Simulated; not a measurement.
# Au4P6, r2SCAN: a self-consistent calculation at fixed positions

Program: an electronic-structure code (development build), plane waves with its own PAW datasets. The cell is strained, with displaced atoms. It was generated, and needn't be a real material.

## Input

Lengths are in Å, energies in eV and positions fractional. Keys for the starting density, mixing and convergence are left out.

```yaml
crystal:
  lattice:
    - [5.89787, 0.007385, 0.073294]
    - [2.939841, -7.512986, 0.103658]
    - [1.427894, 0.043026, -4.53486]
  atoms:
    - { symbol: Au, position: [0.094993, 0.794548, 0.981559] }
    - { symbol: Au, position: [0.881176, 0.21761, 0.98034] }
    - { symbol: Au, position: [0.521032, 0.483926, 0.515368] }
    - { symbol: Au, position: [0.971862, 0.496933, 0.5857] }
    - { symbol: P, position: [0.726926, 0.000343, 0.515022] }
    - { symbol: P, position: [0.261215, 0.01746, 0.47129] }
    - { symbol: P, position: [0.50112, 0.243589, 0.797159] }
    - { symbol: P, position: [0.243509, 0.273684, 0.179147] }
    - { symbol: P, position: [0.426144, 0.768899, 0.194329] }
    - { symbol: P, position: [0.83101, 0.746455, 0.813544] }
kpoints:
  mp_grid: { grid: [4, 3, 4], shift: [0.5, 0.5, 0.0] }
magnetization:
  spin_polarized: false
scf:
  occupations: { method: cold, width: 0.0585 }
  lower_state_search: "off"
hamiltonian:
  pseudopotentials: { kind: paw }
  xc: r2scan
basis:
  ecutwfc: 500
```

## Result

- Free energy: -57206.7768 eV per cell, -5720.6777 eV per atom (its zero depends on the PAW datasets)
- Energy extrapolated to zero smearing: -57206.7768 eV per cell
- Valence electrons: 106
- k-points at the start of the run: 24
- Spin: not polarised

Electrons near each atom are the smooth valence density's integral over a sphere (radii in Å: Au 1.40, P 1.39). The spheres may overlap, only waves up to 11 Å⁻¹ are summed, and the values aren't ionic charges.

| Atom | Electrons |
|---|---|
| Au 1 | 18.14 |
| Au 2 | 17.76 |
| Au 3 | 17.89 |
| Au 4 | 18.05 |
| P 5 | 4.37 |
| P 6 | 4.37 |
| P 7 | 5.17 |
| P 8 | 4.83 |
| P 9 | 4.59 |
| P 10 | 5.35 |

Long-wave Fourier components of the smooth valence density, as the integral over the cell of the density times exp(-iG·r), in electrons:

| h k l | d, Å | Re | Im |
|---|---|---|---|
| 0 1 0 | 7.516 | -18.2 | -2.87 |
| 1 1 0 | 5.292 | 19.1 | -0.46 |
| 1 0 0 | 5.282 | 19.4 | 4.84 |
| 0 0 1 | 4.552 | 0.46 | 12.7 |
| 1 0 1 | 4.044 | 15.5 | 6.30 |
| 1 1 1 | 4.014 | 14.1 | 0.40 |
| 0 1 -1 | 3.925 | 27.0 | 9.59 |
| 0 1 1 | 3.863 | 27.9 | -6.21 |
| 0 2 0 | 3.758 | -1.99 | 5.56 |
| 1 2 0 | 3.753 | -8.07 | 2.90 |
| 1 -1 0 | 3.743 | -8.77 | -7.90 |
| 1 -1 1 | 3.234 | -4.89 | -2.52 |
| 1 2 1 | 3.188 | -4.25 | 1.69 |
| 1 1 -1 | 3.073 | 19.6 | 6.36 |

This state isn't known to be the ground state.
